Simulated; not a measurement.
# Bi6Te6S7, r2SCAN: a self-consistent calculation at fixed positions

Program: an electronic-structure code (development build), plane waves with its own PAW datasets. The system is an isolated atom, molecule or cluster in a periodic box.

## Input

Lengths are in Å, energies in eV and positions fractional. Keys for the starting density, mixing and convergence are left out.

```yaml
crystal:
  lattice:
    - [18.544363, 0.0, 0.0]
    - [0.0, 17.24209, 0.0]
    - [0.0, 0.0, 18.364505]
  atoms:
    - { symbol: Bi, position: [0.489389401, 0.335003331, 0.530321425] }
    - { symbol: Te, position: [0.716832163, 0.489861583, 0.545585646] }
    - { symbol: S, position: [0.61905616, 0.304555142, 0.444660078] }
    - { symbol: S, position: [0.568266044, 0.351402746, 0.662092998] }
    - { symbol: Bi, position: [0.414758151, 0.483180151, 0.36609768] }
    - { symbol: Te, position: [0.645546583, 0.640044679, 0.391468684] }
    - { symbol: S, position: [0.544365006, 0.453210846, 0.285941128] }
    - { symbol: Bi, position: [0.631368294, 0.472894898, 0.418828398] }
    - { symbol: Bi, position: [0.371220271, 0.531276202, 0.581581582] }
    - { symbol: Te, position: [0.602093352, 0.687388104, 0.604691863] }
    - { symbol: Te, position: [0.400265446, 0.318857463, 0.395480829] }
    - { symbol: S, position: [0.499974231, 0.499971014, 0.498041537] }
    - { symbol: Bi, position: [0.585556485, 0.51748334, 0.631835096] }
    - { symbol: Te, position: [0.352278501, 0.363472216, 0.609931602] }
    - { symbol: S, position: [0.456349796, 0.546912334, 0.714058872] }
    - { symbol: S, position: [0.430790276, 0.646025712, 0.341865311] }
    - { symbol: Bi, position: [0.514224352, 0.666963822, 0.473682588] }
    - { symbol: Te, position: [0.283167837, 0.51334553, 0.453138952] }
    - { symbol: S, position: [0.382961938, 0.695444858, 0.553721934] }
kpoints:
  mp_grid: { grid: [1, 1, 1], shift: [0.0, 0.0, 0.0] }
magnetization:
  spin_polarized: false
scf:
  occupations: { method: fermi_dirac, width: 0.0318 }
  lower_state_search: "off"
hamiltonian:
  pseudopotentials: { kind: paw }
  xc: r2scan
basis:
  ecutwfc: 500
```

## Result

- Free energy: -122764.6061 eV per cell, -6461.2951 eV per atom (its zero depends on the PAW datasets)
- Energy extrapolated to zero smearing: -122764.4831 eV per cell
- Valence electrons: 228
- k-points at the start of the run: 1
- Spin: not polarised

Electrons near each atom are the smooth valence density's integral over a sphere (radii in Å: Bi 1.40, Te 1.40, S 1.32). The spheres may overlap, only waves up to 11 Å⁻¹ are summed, and the values aren't ionic charges.

| Atom | Electrons |
|---|---|
| Bi 1 | 12.61 |
| Te 2 | 14.04 |
| S 3 | 4.97 |
| S 4 | 4.99 |
| Bi 5 | 12.63 |
| Te 6 | 14.01 |
| S 7 | 4.98 |
| Bi 8 | 12.65 |
| Bi 9 | 12.64 |
| Te 10 | 14.00 |
| Te 11 | 14.00 |
| S 12 | 5.23 |
| Bi 13 | 12.61 |
| Te 14 | 13.99 |
| S 15 | 4.99 |
| S 16 | 5.00 |
| Bi 17 | 12.63 |
| Te 18 | 14.01 |
| S 19 | 4.99 |

Long-wave Fourier components of the smooth valence density, as its integral over the cell times exp(-iG·r), in electrons:

| h k l | d, Å | Re | Im |
|---|---|---|---|
| 1 0 0 | 18.544 | -162 | 0.63 |
| 0 0 1 | 18.364 | -179 | 0.22 |
| 0 1 0 | 17.242 | -165 | 1.25 |
| 1 0 1 | 13.049 | 121 | -0.90 |
| 1 0 -1 | 13.049 | 127 | -0.49 |
| 1 1 0 | 12.627 | 91.3 | -0.63 |
| 1 -1 0 | 12.627 | 132 | 0.94 |
| 0 1 1 | 12.570 | 126 | -1.07 |
| 0 1 -1 | 12.570 | 129 | -1.55 |
| 1 1 1 | 10.405 | -62.3 | 0.55 |
| 1 1 -1 | 10.405 | -72.2 | 1.29 |
| 1 -1 1 | 10.405 | -99.3 | -0.75 |
| 1 -1 -1 | 10.405 | -97.9 | -0.84 |
| 2 0 0 | 9.272 | 35.2 | -0.87 |

This state isn't known to be the ground state.
